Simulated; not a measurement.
# C2Rb2Pt, Hartree-Fock: a self-consistent calculation at fixed positions

Program: an electronic-structure code (development build), plane waves with its own PAW datasets. The cell is a known structure type with other elements put in, at an estimated volume. It was generated, and needn't be a real material.

## Input

Lengths are in Å, energies in eV and positions fractional. Keys for the starting density, mixing and convergence are left out.

```yaml
crystal:
  lattice:
    - [2.691757, 4.662259, 0.0]
    - [-2.691757, 4.662259, 0.0]
    - [0.0, 0.0, 5.313885]
  atoms:
    - { symbol: C, position: [0.0, 0.0, 0.3809] }
    - { symbol: C, position: [0.0, 0.0, 0.6191] }
    - { symbol: Rb, position: [0.3333, 0.3334, 0.2775] }
    - { symbol: Rb, position: [0.6667, 0.6666, 0.7225] }
    - { symbol: Pt, position: [0.0, 0.0, 0.0] }
kpoints:
  mp_grid: { grid: [2, 2, 2], shift: [0, 0, 0] }
magnetization:
  spin_polarized: false
scf:
  occupations: { method: fermi_dirac }
hamiltonian:
  pseudopotentials: { kind: paw }
  xc: hf
basis:
  ecutwfc: 420
```

## Result

The hybrid ran on the mesh above. Its free energy and density were then corrected to a 4×4×4 mesh, by adding the change that a PBE run showed between the two meshes.

- Free energy: -19337.9633 eV per cell, -3867.5927 eV per atom (its zero depends on the PAW datasets)
- Valence electrons: 44
- k-points at the start of the run: 6
- Spin: not polarised

Electrons near each atom are the smooth valence density's integral over a sphere (radii in Å: C 1.06, Rb 1.40, Pt 1.40). The spheres may overlap, only waves up to 11 Å⁻¹ are summed, and the values aren't ionic charges.

| Atom | Electrons |
|---|---|
| C 1 | 4.30 |
| C 2 | 4.30 |
| Rb 3 | 7.47 |
| Rb 4 | 7.47 |
| Pt 5 | 17.34 |

Long-wave Fourier components of the smooth valence density, as its integral over the cell times exp(-iG·r), in electrons:

| h k l | d, Å | Re | Im |
|---|---|---|---|
| 0 0 1 | 5.314 | 8.03 | 0.00 |
| 0 1 0 | 4.662 | 15.1 | 0.00 |
| 1 1 0 | 4.662 | 15.1 | 0.00 |
| 1 0 0 | 4.662 | 15.1 | 0.00 |
| 0 1 1 | 3.505 | 0.80 | 0.00 |
| 0 1 -1 | 3.505 | 17.8 | 0.00 |
| 1 1 1 | 3.505 | 17.8 | 0.00 |
| 1 1 -1 | 3.505 | 0.80 | 0.00 |
| 1 0 1 | 3.505 | 0.80 | 0.00 |
| 1 0 -1 | 3.505 | 17.8 | 0.00 |
| 1 2 0 | 2.692 | 20.8 | 0.00 |
| 1 -1 0 | 2.692 | 20.8 | 0.00 |
| 2 1 0 | 2.692 | 20.8 | 0.00 |
| 0 0 2 | 2.657 | 3.66 | 0.00 |

This state isn't known to be the ground state.
